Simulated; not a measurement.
# Na4Al2In2, PBE0: a self-consistent calculation at fixed positions

Program: an electronic-structure code (development build), plane waves with its own PAW datasets. The cell is a known structure type with other elements put in, at an estimated volume. It was generated, and needn't be a real material.

## Input

Lengths are in Å, energies in eV and positions fractional. Keys for the starting density, mixing and convergence are left out.

```yaml
crystal:
  lattice:
    - [5.003121, 0.0, 0.0]
    - [-2.50156, 4.332834, 0.0]
    - [0.0, 0.0, 10.004061]
  atoms:
    - { symbol: Na, position: [0.3333, 0.6667, 0.5797] }
    - { symbol: Na, position: [0.6666, 0.3333, 0.0797] }
    - { symbol: Na, position: [0.3333, 0.6667, 0.9203] }
    - { symbol: Na, position: [0.6667, 0.3334, 0.4203] }
    - { symbol: Al, position: [0.0, 0.0, 0.25] }
    - { symbol: Al, position: [0.0, 0.0, 0.75] }
    - { symbol: In, position: [0.3333, 0.6667, 0.25] }
    - { symbol: In, position: [0.6666, 0.3333, 0.75] }
kpoints:
  mp_grid: { grid: [3, 3, 1], shift: [0, 0, 0] }
magnetization:
  spin_polarized: false
scf:
  occupations: { method: fermi_dirac, width: 0.026 }
hamiltonian:
  pseudopotentials: { kind: paw }
  xc: pbe0
basis:
  ecutwfc: 420
```

## Result

The hybrid ran on the mesh above. Its free energy and density were then corrected to a 4×4×2 mesh, by adding the change that a PBE run showed between the two meshes.

- Free energy: -18224.6540 eV per cell, -2278.0817 eV per atom (its zero depends on the PAW datasets)
- Valence electrons: 68
- k-points at the start of the run: 5
- Spin: not polarised

Electrons near each atom are the smooth valence density's integral over a sphere (radii in Å: Na 1.40, Al 1.40, In 1.40). The spheres may overlap, only waves up to 11 Å⁻¹ are summed, and the values aren't ionic charges.

| Atom | Electrons |
|---|---|
| Na 1 | 8.26 |
| Na 2 | 8.26 |
| Na 3 | 8.26 |
| Na 4 | 8.26 |
| Al 5 | 1.78 |
| Al 6 | 1.78 |
| In 7 | 11.48 |
| In 8 | 11.48 |

Long-wave Fourier components of the smooth valence density, as its integral over the cell times exp(-iG·r), in electrons:

| h k l | d, Å | Re | Im |
|---|---|---|---|
| 0 0 2 | 5.002 | -7.50 | 0.00 |
| 0 1 0 | 4.333 | -22.1 | 0.00 |
| 1 0 0 | 4.333 | -22.1 | -0.01 |
| 1 -1 0 | 4.333 | -22.1 | -0.01 |
| 0 1 1 | 3.976 | 4.05 | 0.00 |
| 0 1 -1 | 3.976 | -4.04 | 0.00 |
| 1 0 1 | 3.976 | -4.05 | -0.01 |
| 1 0 -1 | 3.976 | 4.04 | 0.00 |
| 1 -1 1 | 3.976 | 4.05 | 0.00 |
| 1 -1 -1 | 3.976 | -4.05 | 0.00 |
| 0 1 2 | 3.275 | -0.57 | 0.00 |
| 0 1 -2 | 3.275 | -0.57 | 0.00 |
| 1 0 2 | 3.275 | -0.56 | 0.00 |
| 1 0 -2 | 3.275 | -0.56 | 0.00 |

This state isn't known to be the ground state.
